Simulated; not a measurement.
# Fe6As3, PBE with spin-orbit coupling: a self-consistent calculation at fixed positions

Program: an electronic-structure code (development build), plane waves with its own PAW datasets. The cell is a known structure type with other elements put in, at an estimated volume. It was generated, and needn't be a real material.

## Input

Lengths are in Å, energies in eV and positions fractional. Keys for the starting density, mixing and convergence are left out.

```yaml
crystal:
  lattice:
    - [2.975134, 5.15308, 0.0]
    - [-2.975134, 5.15308, 0.0]
    - [0.0, 0.0, 3.506881]
  atoms:
    - { symbol: Fe, position: [0.25683, 0.74317, 0.0] }
    - { symbol: Fe, position: [0.74317, 0.0, 0.0] }
    - { symbol: Fe, position: [0.0, 0.25683, 0.0] }
    - { symbol: Fe, position: [0.59461, 0.40539, 0.5] }
    - { symbol: Fe, position: [0.40539, 0.0, 0.5] }
    - { symbol: Fe, position: [0.0, 0.59461, 0.5] }
    - { symbol: As, position: [0.33333, 0.33334, 0.0] }
    - { symbol: As, position: [0.66667, 0.66666, 0.0] }
    - { symbol: As, position: [0.0, 0.0, 0.5] }
kpoints:
  mp_grid: { grid: [4, 4, 5], shift: [0.0, 0.0, 0.5] }
magnetization:
  noncollinear: true
  spin_orbit: true
scf:
  occupations: { method: fermi_dirac }
hamiltonian:
  pseudopotentials: { kind: paw_fr }
  xc: pbe
basis:
  ecutwfc: 420
```

## Result

- Free energy: -41452.3267 eV per cell, -4605.8141 eV per atom (its zero depends on the PAW datasets)
- Energy extrapolated to zero smearing: -41452.0729 eV per cell
- Valence electrons: 141
- k-points at the start of the run: 12
- Spin: spinor wavefunctions, with every site's spin moment under 0.01 μB

Electrons near each atom are the smooth valence density's integral over a sphere (radii in Å: Fe 1.40, As 1.40). The spheres may overlap, only waves up to 11 Å⁻¹ are summed, and the values aren't ionic charges.

| Atom | Electrons |
|---|---|
| Fe 1 | 16.44 |
| Fe 2 | 16.44 |
| Fe 3 | 16.44 |
| Fe 4 | 15.90 |
| Fe 5 | 15.90 |
| Fe 6 | 15.90 |
| As 7 | 14.84 |
| As 8 | 14.84 |
| As 9 | 15.01 |

Long-wave Fourier components of the smooth valence density, as its integral over the cell times exp(-iG·r), in electrons:

| h k l | d, Å | Re | Im |
|---|---|---|---|
| 0 1 0 | 5.153 | 3.65 | 0.00 |
| 1 0 0 | 5.153 | 3.65 | 0.00 |
| 1 1 0 | 5.153 | 3.65 | 0.00 |
| 0 0 1 | 3.507 | 11.1 | 0.00 |
| 1 2 0 | 2.975 | 2.83 | 0.47 |
| 1 -1 0 | 2.975 | 2.83 | 0.47 |
| 2 1 0 | 2.975 | 2.83 | -0.47 |
| 0 1 1 | 2.899 | -2.01 | 0.00 |
| 0 1 -1 | 2.899 | -2.01 | 0.00 |
| 1 0 1 | 2.899 | -2.01 | 0.00 |
| 1 0 -1 | 2.899 | -2.01 | 0.00 |
| 1 1 1 | 2.899 | -2.01 | 0.00 |
| 1 1 -1 | 2.899 | -2.01 | 0.00 |
| 0 2 0 | 2.576 | 7.77 | 0.00 |

A later search on this cell and these settings reached a state 113 meV per atom lower, so the state above isn't the ground state.
